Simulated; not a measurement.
# GdS2Rb, PBE: a self-consistent calculation at fixed positions

Program: an electronic-structure code (development build), plane waves with its own PAW datasets. The cell is strained, with displaced atoms. It was generated, and needn't be a real material.

## Input

Lengths are in Å, energies in eV and positions fractional. Keys for the starting density, mixing and convergence are left out.

```yaml
crystal:
  lattice:
    - [2.071545, 3.593757, 0.001445]
    - [-2.056093, 3.584836, 0.004783]
    - [-2.067442, 1.198647, 7.640426]
  atoms:
    - { symbol: Gd, position: [0.467751, 0.974421, 0.521299] }
    - { symbol: S, position: [0.213741, 0.572296, 0.699593] }
    - { symbol: S, position: [0.751906, 0.486534, 0.302972] }
    - { symbol: Rb, position: [0.999389, 0.993334, 0.02976] }
kpoints:
  mp_grid: { grid: [5, 5, 3], shift: [0.5, 0.5, 0.0] }
magnetization:
  spin_polarized: false
scf:
  occupations: { method: fermi_dirac }
  lower_state_search: "off"
hamiltonian:
  pseudopotentials: { kind: paw }
  xc: pbe
basis:
  ecutwfc: 420
```

## Result

- Free energy: -14403.4173 eV per cell, -3600.8543 eV per atom (its zero depends on the PAW datasets)
- Energy extrapolated to zero smearing: -14402.9970 eV per cell
- Valence electrons: 39
- k-points at the start of the run: 38
- Spin: not polarised

Electrons near each atom are the smooth valence density's integral over a sphere (radii in Å: Gd 1.40, S 1.32, Rb 1.40). The spheres may overlap, only waves up to 11 Å⁻¹ are summed, and the values aren't ionic charges.

| Atom | Electrons |
|---|---|
| Gd 1 | 15.79 |
| S 2 | 5.38 |
| S 3 | 5.31 |
| Rb 4 | 7.49 |

Long-wave Fourier components of the smooth valence density, as its integral over the cell times exp(-iG·r), in electrons:

| h k l | d, Å | Re | Im |
|---|---|---|---|
| 0 0 1 | 7.638 | -11.9 | 0.72 |
| 0 0 2 | 3.819 | 11.0 | -5.16 |
| 1 1 0 | 3.545 | -4.99 | -4.09 |
| 1 0 0 | 3.542 | -5.74 | -2.28 |
| 0 1 1 | 3.530 | -6.48 | -1.13 |
| 1 1 1 | 3.427 | 9.66 | 2.54 |
| 1 0 -1 | 3.422 | 9.33 | 4.02 |
| 0 1 0 | 3.408 | 10.1 | 3.24 |
| 1 1 -1 | 3.039 | 18.3 | 5.66 |
| 1 0 1 | 3.038 | 19.7 | 0.47 |
| 0 1 2 | 3.034 | 19.6 | -3.52 |
| 1 1 2 | 2.828 | -4.01 | -2.43 |
| 1 0 -2 | 2.824 | -2.90 | -2.83 |
| 0 1 -1 | 2.814 | -3.16 | -2.53 |

This state isn't known to be the ground state.
